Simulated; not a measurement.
# Bi4Ge2S6, r2SCAN: a self-consistent calculation at fixed positions

Program: an electronic-structure code (development build), plane waves with its own PAW datasets. The cell is a known structure type with other elements put in, at an estimated volume. It was generated, and needn't be a real material.

## Input

Lengths are in Å, energies in eV and positions fractional. Keys for the starting density, mixing and convergence are left out.

```yaml
crystal:
  lattice:
    - [0.0, 6.641298, 0.0]
    - [6.465108, -3.320649, 0.0]
    - [1.133671, 3.320649, -7.582883]
  atoms:
    - { symbol: Bi, position: [0.87773, 0.56934, 0.81388] }
    - { symbol: Bi, position: [0.12227, 0.43066, 0.18612] }
    - { symbol: Bi, position: [0.28174, 0.20058, 0.6371] }
    - { symbol: Bi, position: [0.71826, 0.79942, 0.3629] }
    - { symbol: Ge, position: [0.43522, 0.05449, 0.18405] }
    - { symbol: Ge, position: [0.56478, 0.94551, 0.81595] }
    - { symbol: S, position: [0.7426, 0.0, 0.0] }
    - { symbol: S, position: [0.2574, 0.0, 0.0] }
    - { symbol: S, position: [0.5697, 0.364, 0.2246] }
    - { symbol: S, position: [0.4303, 0.636, 0.7754] }
    - { symbol: S, position: [0.2107, 0.8245, 0.4031] }
    - { symbol: S, position: [0.7893, 0.1755, 0.5969] }
kpoints:
  mp_grid: { grid: [4, 3, 3], shift: [0.0, 0.0, 0.0] }
magnetization:
  spin_polarized: false
scf:
  occupations: { method: gaussian, width: 0.0213 }
  lower_state_search: "off"
hamiltonian:
  pseudopotentials: { kind: paw }
  xc: r2scan
basis:
  ecutwfc: 500
```

## Result

- Free energy: -63681.5548 eV per cell, -5306.7962 eV per atom (its zero depends on the PAW datasets)
- Energy extrapolated to zero smearing: -63681.5532 eV per cell
- Valence electrons: 124
- k-points at the start of the run: 19
- Spin: not polarised

Electrons near each atom are the smooth valence density's integral over a sphere (radii in Å: Bi 1.40, Ge 1.40, S 1.32). The spheres may overlap, only waves up to 11 Å⁻¹ are summed, and the values aren't ionic charges.

| Atom | Electrons |
|---|---|
| Bi 1 | 12.57 |
| Bi 2 | 12.57 |
| Bi 3 | 12.57 |
| Bi 4 | 12.57 |
| Ge 5 | 13.84 |
| Ge 6 | 13.84 |
| S 7 | 5.47 |
| S 8 | 5.47 |
| S 9 | 5.37 |
| S 10 | 5.37 |
| S 11 | 5.35 |
| S 12 | 5.35 |

Long-wave Fourier components of the smooth valence density, as its integral over the cell times exp(-iG·r), in electrons:

| h k l | d, Å | Re | Im |
|---|---|---|---|
| 0 0 1 | 7.583 | 7.10 | 0.00 |
| 0 1 0 | 6.394 | 16.5 | 0.00 |
| 1 0 1 | 5.625 | -10.5 | 0.00 |
| 1 -1 0 | 5.625 | -10.5 | 0.00 |
| 1 0 0 | 5.371 | -16.4 | 0.00 |
| 1 -1 1 | 5.371 | -16.4 | 0.00 |
| 0 1 1 | 5.289 | -0.78 | 0.00 |
| 0 1 -1 | 4.567 | 2.83 | 0.00 |
| 1 0 2 | 3.973 | -17.1 | 0.00 |
| 1 -1 -1 | 3.973 | -17.1 | 0.00 |
| 0 0 2 | 3.791 | -27.9 | 0.00 |
| 1 0 -1 | 3.714 | 3.92 | 0.00 |
| 1 -1 2 | 3.714 | 3.92 | 0.00 |
| 1 -2 0 | 3.593 | -0.26 | 0.00 |

This state isn't known to be the ground state.
